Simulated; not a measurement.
# CaGaH2Sr, PBE: a self-consistent calculation at fixed positions

Program: an electronic-structure code (development build), plane waves with its own PAW datasets. The cell is a crystal's, with a point defect. It was generated, and needn't be a real material.

## Input

Lengths are in Å, energies in eV and positions fractional. Keys for the starting density, mixing and convergence are left out.

```yaml
crystal:
  lattice:
    - [2.373492, 3.775398, -0.19158]
    - [-2.385896, 3.78256, -0.101814]
    - [-0.096014, -0.181182, 4.898204]
  atoms:
    - { symbol: Ca, position: [0.324038, 0.319912, 0.471842] }
    - { symbol: Ga, position: [0.681459, 0.665023, 0.567636] }
    - { symbol: H, position: [0.351357, 0.313556, 0.091424] }
    - { symbol: H, position: [0.68543, 0.663903, 0.890579] }
    - { symbol: Sr, position: [0.033089, 0.98754, 0.011264] }
kpoints:
  mp_grid: { grid: [5, 5, 4], shift: [0.5, 0.5, 0.5] }
magnetization:
  spin_polarized: false
scf:
  occupations: { method: gaussian, width: 0.0569 }
  lower_state_search: "off"
hamiltonian:
  pseudopotentials: { kind: paw }
  xc: pbe
basis:
  ecutwfc: 420
```

## Result

- Free energy: -9175.6497 eV per cell, -1835.1299 eV per atom (its zero depends on the PAW datasets)
- Energy extrapolated to zero smearing: -9175.6474 eV per cell
- Valence electrons: 35
- k-points at the start of the run: 50
- Spin: not polarised

Electrons near each atom are the smooth valence density's integral over a sphere (radii in Å: Ca 1.40, Ga 1.40, H 0.66, Sr 1.40). The spheres may overlap, only waves up to 11 Å⁻¹ are summed, and the values aren't ionic charges.

| Atom | Electrons |
|---|---|
| Ca 1 | 8.77 |
| Ga 2 | 12.34 |
| H 3 | 0.69 |
| H 4 | 0.68 |
| Sr 5 | 8.05 |

Long-wave Fourier components of the smooth valence density, as its integral over the cell times exp(-iG·r), in electrons:

| h k l | d, Å | Re | Im |
|---|---|---|---|
| 0 0 1 | 4.885 | -9.41 | 2.79 |
| 0 1 0 | 4.033 | -2.87 | 3.13 |
| 1 0 0 | 4.014 | -2.29 | 2.11 |
| 1 1 0 | 3.771 | -5.02 | -3.85 |
| 1 0 -1 | 3.218 | 15.8 | -2.35 |
| 0 1 -1 | 3.122 | 16.0 | -0.05 |
| 1 1 -1 | 3.101 | 7.69 | 3.93 |
| 0 1 1 | 3.098 | 5.91 | -3.79 |
| 1 0 1 | 2.996 | 4.67 | -4.85 |
| 1 1 1 | 2.881 | 16.0 | 0.23 |
| 0 0 2 | 2.442 | 13.7 | -4.88 |
| 1 -1 0 | 2.378 | 16.6 | -2.09 |
| 1 2 0 | 2.228 | 15.6 | 0.32 |
| 2 1 0 | 2.218 | 15.3 | -1.58 |

This state isn't known to be the ground state.
